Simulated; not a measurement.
# Li4Be2Si2O8, r2SCAN: a self-consistent calculation at fixed positions

Program: an electronic-structure code (development build), plane waves with its own PAW datasets. The cell is strained, with displaced atoms. It was generated, and needn't be a real material.

## Input

Lengths are in Å, energies in eV and positions fractional. Keys for the starting density, mixing and convergence are left out.

```yaml
crystal:
  lattice:
    - [4.689162, -0.128813, -0.003949]
    - [-0.136244, 4.836231, 0.125817]
    - [-0.040552, 0.156779, 6.013784]
  atoms:
    - { symbol: Li, position: [0.987437, 0.140102, 0.577903] }
    - { symbol: Li, position: [0.496884, 0.847175, 0.067312] }
    - { symbol: Li, position: [0.546465, 0.314747, 0.761911] }
    - { symbol: Li, position: [0.978923, 0.723131, 0.246855] }
    - { symbol: Be, position: [0.518503, 0.317451, 0.218361] }
    - { symbol: Be, position: [0.043327, 0.675232, 0.758925] }
    - { symbol: Si, position: [0.954523, 0.173178, 0.995047] }
    - { symbol: Si, position: [0.507001, 0.838956, 0.504105] }
    - { symbol: O, position: [0.366986, 0.1424, 0.046986] }
    - { symbol: O, position: [0.847799, 0.847104, 0.576486] }
    - { symbol: O, position: [0.425061, 0.153708, 0.456064] }
    - { symbol: O, position: [0.900493, 0.819109, 0.923298] }
    - { symbol: O, position: [0.419405, 0.648102, 0.265427] }
    - { symbol: O, position: [0.907403, 0.351083, 0.762281] }
    - { symbol: O, position: [0.883689, 0.334883, 0.203218] }
    - { symbol: O, position: [0.343005, 0.66007, 0.730406] }
kpoints:
  mp_grid: { grid: [4, 4, 3], shift: [0.0, 0.0, 0.0] }
magnetization:
  spin_polarized: false
scf:
  occupations: { method: fermi_dirac }
  lower_state_search: "off"
hamiltonian:
  pseudopotentials: { kind: paw }
  xc: r2scan
basis:
  ecutwfc: 500
```

## Result

- Free energy: -6850.6482 eV per cell, -428.1655 eV per atom (its zero depends on the PAW datasets)
- Energy extrapolated to zero smearing: -6850.6482 eV per cell
- Valence electrons: 72
- k-points at the start of the run: 26
- Spin: not polarised

Electrons near each atom are the smooth valence density's integral over a sphere (radii in Å: Li 1.40, Be 1.31, Si 1.40, O 0.95). The spheres may overlap, only waves up to 11 Å⁻¹ are summed, and the values aren't ionic charges.

| Atom | Electrons |
|---|---|
| Li 1 | 5.83 |
| Li 2 | 6.09 |
| Li 3 | 4.23 |
| Li 4 | 3.34 |
| Be 5 | 4.46 |
| Be 6 | 6.25 |
| Si 7 | 6.19 |
| Si 8 | 6.38 |
| O 9 | 5.89 |
| O 10 | 6.00 |
| O 11 | 5.93 |
| O 12 | 5.91 |
| O 13 | 5.88 |
| O 14 | 6.02 |
| O 15 | 5.93 |
| O 16 | 5.94 |

Long-wave Fourier components of the smooth valence density, as the integral over the cell of the density times exp(-iG·r), in electrons:

| h k l | d, Å | Re | Im |
|---|---|---|---|
| 0 0 1 | 6.008 | 1.44 | 2.65 |
| 0 1 0 | 4.826 | 2.46 | 0.79 |
| 1 0 0 | 4.684 | -0.25 | 2.12 |
| 0 1 1 | 3.861 | -3.89 | -1.71 |
| 1 0 -1 | 3.704 | 6.22 | -7.42 |
| 1 0 1 | 3.684 | 0.16 | 6.77 |
| 0 1 -1 | 3.671 | 1.46 | -1.59 |
| 1 -1 0 | 3.458 | -1.87 | 0.91 |
| 1 1 0 | 3.272 | -0.43 | -0.08 |
| 1 -1 -1 | 3.052 | -0.36 | -4.77 |
| 0 0 2 | 3.004 | -4.90 | -5.16 |
| 1 -1 1 | 2.945 | -3.76 | -0.52 |
| 1 1 1 | 2.912 | -6.14 | 0.04 |
| 1 1 -1 | 2.836 | 2.90 | -6.20 |

This state isn't known to be the ground state.
